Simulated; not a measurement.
# Y2C2I2, HSE06: a self-consistent calculation at fixed positions

Program: an electronic-structure code (development build), plane waves with its own PAW datasets. The cell is strained, with displaced atoms. It was generated, and needn't be a real material.

## Input

Lengths are in Å, energies in eV and positions fractional. Keys for the starting density, mixing and convergence are left out.

```yaml
crystal:
  lattice:
    - [0.001526, 3.870902, 4.0e-05]
    - [3.556196, -1.934035, 0.002569]
    - [0.529252, 0.000107, -10.312248]
  atoms:
    - { symbol: "Y", position: [0.163831, 0.292664, 0.856398] }
    - { symbol: "Y", position: [0.840694, 0.719624, 0.118444] }
    - { symbol: C, position: [0.424595, 0.851013, 0.965339] }
    - { symbol: C, position: [0.576655, 0.13363, 0.032182] }
    - { symbol: I, position: [0.197243, 0.379601, 0.327015] }
    - { symbol: I, position: [0.874091, 0.637292, 0.666485] }
kpoints:
  mp_grid: { grid: [3, 3, 1], shift: [0, 0, 0] }
magnetization:
  spin_polarized: false
scf:
  occupations: { method: fermi_dirac }
hamiltonian:
  pseudopotentials: { kind: paw }
  xc: hse06
basis:
  ecutwfc: 420
```

## Result

The hybrid ran on the mesh above. Its free energy and density were then corrected to a 5×5×2 mesh, by adding the change that a PBE run showed between the two meshes.

- Free energy: -23244.5097 eV per cell, -3874.0850 eV per atom (its zero depends on the PAW datasets)
- Valence electrons: 64
- k-points at the start of the run: 5
- Spin: not polarised

Electrons near each atom are the smooth valence density's integral over a sphere (radii in Å: Y 1.40, C 1.06, I 1.40). The spheres may overlap, only waves up to 11 Å⁻¹ are summed, and the values aren't ionic charges.

| Atom | Electrons |
|---|---|
| Y 1 | 8.94 |
| Y 2 | 8.97 |
| C 3 | 4.43 |
| C 4 | 4.43 |
| I 5 | 15.17 |
| I 6 | 15.21 |

Long-wave Fourier components of the smooth valence density, as its integral over the cell times exp(-iG·r), in electrons:

| h k l | d, Å | Re | Im |
|---|---|---|---|
| 0 0 1 | 10.313 | 5.62 | 0.80 |
| 0 0 2 | 5.156 | -9.87 | -0.65 |
| 0 1 0 | 3.552 | -15.4 | 1.13 |
| 0 0 3 | 3.438 | 17.8 | -0.74 |
| 0 1 1 | 3.412 | 2.08 | 0.62 |
| 1 0 0 | 3.400 | 13.0 | -2.69 |
| 1 -1 0 | 3.398 | 9.06 | -0.49 |
| 0 1 -1 | 3.308 | 15.2 | -0.17 |
| 1 0 1 | 3.253 | -13.9 | 5.11 |
| 1 -1 -1 | 3.251 | -13.4 | 3.62 |
| 1 0 -1 | 3.206 | 2.25 | -2.23 |
| 1 -1 1 | 3.204 | 9.97 | -2.17 |
| 0 1 2 | 2.997 | 31.0 | 1.05 |
| 1 0 2 | 2.871 | 13.5 | -0.40 |

This state isn't known to be the ground state.
